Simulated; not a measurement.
# Ag4Ti4, r2SCAN: a self-consistent calculation at fixed positions

Program: an electronic-structure code (development build), plane waves with its own PAW datasets. The cell is a slab in vacuum. It was generated, and needn't be a real material.

## Input

Lengths are in Å, energies in eV and positions fractional. Keys for the starting density, mixing and convergence are left out.

```yaml
crystal:
  lattice:
    - [2.918339, 0.0, 0.0]
    - [-0.058085, 5.056455, 0.0]
    - [0.0, 0.0, 21.282938]
  atoms:
    - { symbol: Ag, position: [0.004543, 0.189358, 0.050877] }
    - { symbol: Ag, position: [0.978571, 0.502539, 0.170834] }
    - { symbol: Ag, position: [0.083375, 0.882104, 0.276371] }
    - { symbol: Ag, position: [0.065773, 0.198431, 0.39059] }
    - { symbol: Ti, position: [0.519361, 0.719826, 0.053484] }
    - { symbol: Ti, position: [0.515997, 0.998367, 0.173458] }
    - { symbol: Ti, position: [0.513827, 0.387585, 0.283953] }
    - { symbol: Ti, position: [0.533342, 0.699792, 0.398162] }
kpoints:
  mp_grid: { grid: [6, 4, 1], shift: [0.5, 0.5, 0.0] }
magnetization:
  spin_polarized: false
scf:
  occupations: { method: fermi_dirac }
  lower_state_search: "off"
hamiltonian:
  pseudopotentials: { kind: paw }
  xc: r2scan
basis:
  ecutwfc: 500
```

## Result

- Free energy: -40428.8814 eV per cell, -5053.6102 eV per atom (its zero depends on the PAW datasets)
- Energy extrapolated to zero smearing: -40428.6791 eV per cell
- Valence electrons: 124
- k-points at the start of the run: 12
- Spin: not polarised

Electrons near each atom are the smooth valence density's integral over a sphere (radii in Å: Ag 1.40, Ti 1.40). The spheres may overlap, only waves up to 11 Å⁻¹ are summed, and the values aren't ionic charges.

| Atom | Electrons |
|---|---|
| Ag 1 | 18.09 |
| Ag 2 | 18.21 |
| Ag 3 | 18.27 |
| Ag 4 | 18.15 |
| Ti 5 | 10.59 |
| Ti 6 | 10.74 |
| Ti 7 | 10.72 |
| Ti 8 | 10.59 |

Long-wave Fourier components of the smooth valence density, as its integral over the cell times exp(-iG·r), in electrons:

| h k l | d, Å | Re | Im |
|---|---|---|---|
| 0 0 1 | 21.283 | 13.9 | -86.0 |
| 0 0 2 | 10.642 | -13.8 | -3.18 |
| 0 0 3 | 7.094 | 14.4 | -22.2 |
| 0 0 4 | 5.321 | -7.32 | -7.05 |
| 0 1 0 | 5.056 | 4.51 | -6.86 |
| 0 1 1 | 4.920 | -2.06 | -2.78 |
| 0 1 -1 | 4.920 | -0.34 | 0.60 |
| 0 1 2 | 4.567 | 4.83 | -3.75 |
| 0 1 -2 | 4.567 | -0.28 | -15.8 |
| 0 0 5 | 4.257 | 18.4 | -15.1 |
| 0 1 3 | 4.118 | -1.96 | -6.70 |
| 0 1 -3 | 4.118 | 24.1 | -5.64 |
| 0 1 4 | 3.665 | 4.20 | -2.61 |
| 0 1 -4 | 3.665 | 8.47 | 17.6 |

This state isn't known to be the ground state.
